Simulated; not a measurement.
# KSi3Se7, a composed functional: a self-consistent calculation at fixed positions

Program: an electronic-structure code (development build), plane waves with its own PAW datasets. The cell is a known structure type with other elements put in, at an estimated volume, with no exact symmetry. It was generated, and needn't be a real material.

## Input

Lengths are in Å, energies in eV and positions fractional. Keys for the starting density, mixing and convergence are left out.

```yaml
crystal:
  lattice:
    - [-0.11951342, 5.17018046, 0.03883552]
    - [5.49998315, -2.68139594, 4.15418245]
    - [5.68225269, 2.42505067, -4.54860612]
  atoms:
    - { symbol: K, position: [0.991676, 0.995423, 0.99773] }
    - { symbol: Si, position: [0.394948, 0.626079, 0.845926] }
    - { symbol: Si, position: [0.380879, 0.130495, 0.390465] }
    - { symbol: Si, position: [0.094441, 0.593716, 0.412216] }
    - { symbol: Se, position: [0.705178, 0.804704, 0.389406] }
    - { symbol: Se, position: [0.701533, 0.604191, 0.200122] }
    - { symbol: Se, position: [0.038572, 0.271984, 0.191134] }
    - { symbol: Se, position: [0.050476, 0.814241, 0.723845] }
    - { symbol: Se, position: [0.486373, 0.293051, 0.719185] }
    - { symbol: Se, position: [0.080718, 0.290216, 0.710581] }
    - { symbol: Se, position: [0.434181, 0.940229, 0.058592] }
kpoints:
  mp_grid: { grid: [4, 3, 3], shift: [0.0, 0.0, 0.5] }
magnetization:
  spin_polarized: false
scf:
  occupations: { method: fermi_dirac }
  lower_state_search: "off"
hamiltonian:
  pseudopotentials: { kind: paw }
  xc: { exchange: pbe, correlation: pbe }
basis:
  ecutwfc: 420
```

## Result

- Free energy: -41722.2373 eV per cell, -3792.9307 eV per atom (its zero depends on the PAW datasets)
- Energy extrapolated to zero smearing: -41722.1205 eV per cell
- Valence electrons: 133
- k-points at the start of the run: 19
- Spin: not polarised

Electrons near each atom are the smooth valence density's integral over a sphere (radii in Å: K 1.40, Si 1.40, Se 1.40). The spheres may overlap, only waves up to 11 Å⁻¹ are summed, and the values aren't ionic charges.

| Atom | Electrons |
|---|---|
| K 1 | 8.43 |
| Si 2 | 2.63 |
| Si 3 | 2.61 |
| Si 4 | 2.65 |
| Se 5 | 15.09 |
| Se 6 | 15.06 |
| Se 7 | 14.80 |
| Se 8 | 14.84 |
| Se 9 | 15.21 |
| Se 10 | 15.21 |
| Se 11 | 14.90 |

Long-wave Fourier components of the smooth valence density, as its integral over the cell times exp(-iG·r), in electrons:

| h k l | d, Å | Re | Im |
|---|---|---|---|
| 0 0 1 | 7.115 | 8.19 | -0.15 |
| 0 1 0 | 6.652 | 8.40 | 0.58 |
| 0 1 1 | 5.577 | 29.1 | -0.79 |
| 1 -1 0 | 4.771 | 23.9 | 0.18 |
| 1 0 1 | 4.609 | 24.3 | 0.21 |
| 1 0 0 | 4.470 | 9.35 | 1.47 |
| 1 -1 1 | 4.421 | 9.54 | -2.95 |
| 0 1 -1 | 4.362 | -5.10 | -4.16 |
| 1 -1 -1 | 3.622 | -28.3 | 3.11 |
| 0 0 2 | 3.558 | -34.1 | -21.3 |
| 0 1 2 | 3.509 | 6.15 | 21.7 |
| 1 -2 0 | 3.471 | -29.1 | -3.57 |
| 1 0 2 | 3.458 | -28.3 | -5.46 |
| 1 1 1 | 3.367 | -27.5 | 4.48 |

This state isn't known to be the ground state.
